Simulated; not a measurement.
# ZrO2, PBE: a self-consistent calculation at fixed positions

Program: an electronic-structure code (development build), plane waves with its own PAW datasets. The cell is strained, with displaced atoms. It was generated, and needn't be a real material.

## Input

Lengths are in Å, energies in eV and positions fractional. Keys for the starting density, mixing and convergence are left out.

```yaml
crystal:
  lattice:
    - [-0.004326, 2.38942, 2.38535]
    - [2.384726, -0.004418, 2.385442]
    - [2.386335, 2.391122, -0.006027]
  atoms:
    - { symbol: Zr, position: [0.022818, 0.951897, 0.006925] }
    - { symbol: O, position: [0.296993, 0.253021, 0.230003] }
    - { symbol: O, position: [0.755151, 0.776665, 0.759817] }
kpoints:
  mp_grid: { grid: [6, 6, 6], shift: [0.5, 0.5, 0.0] }
magnetization:
  spin_polarized: false
scf:
  occupations: { method: gaussian, width: 0.0563 }
  lower_state_search: "off"
hamiltonian:
  pseudopotentials: { kind: paw }
  xc: pbe
basis:
  ecutwfc: 420
```

## Result

- Free energy: -5322.1471 eV per cell, -1774.0490 eV per atom (its zero depends on the PAW datasets)
- Energy extrapolated to zero smearing: -5322.1471 eV per cell
- Valence electrons: 24
- k-points at the start of the run: 108
- Spin: not polarised

Electrons near each atom are the smooth valence density's integral over a sphere (radii in Å: Zr 1.40, O 0.95). The spheres may overlap, only waves up to 11 Å⁻¹ are summed, and the values aren't ionic charges.

| Atom | Electrons |
|---|---|
| Zr 1 | 11.19 |
| O 2 | 6.00 |
| O 3 | 6.00 |

Long-wave Fourier components of the smooth valence density, as its integral over the cell times exp(-iG·r), in electrons:

| h k l | d, Å | Re | Im |
|---|---|---|---|
| 0 0 1 | 2.763 | 6.22 | -0.21 |
| 0 1 0 | 2.760 | 5.79 | 1.53 |
| 1 0 0 | 2.760 | 4.23 | -0.59 |
| 1 1 1 | 2.753 | 5.04 | 0.67 |
| 1 0 1 | 2.393 | -3.30 | 0.19 |
| 1 1 0 | 2.388 | -3.08 | 2.67 |
| 0 1 1 | 2.388 | -3.32 | 1.61 |
| 0 1 -1 | 1.692 | 6.76 | 0.12 |
| 1 -1 0 | 1.691 | 6.57 | -1.23 |
| 1 0 -1 | 1.691 | 6.68 | -1.12 |
| 1 1 2 | 1.689 | 6.75 | -0.77 |
| 2 1 1 | 1.688 | 6.47 | -1.87 |
| 1 2 1 | 1.687 | 6.41 | -0.64 |
| 1 -1 1 | 1.443 | 0.70 | -0.54 |

This state isn't known to be the ground state.
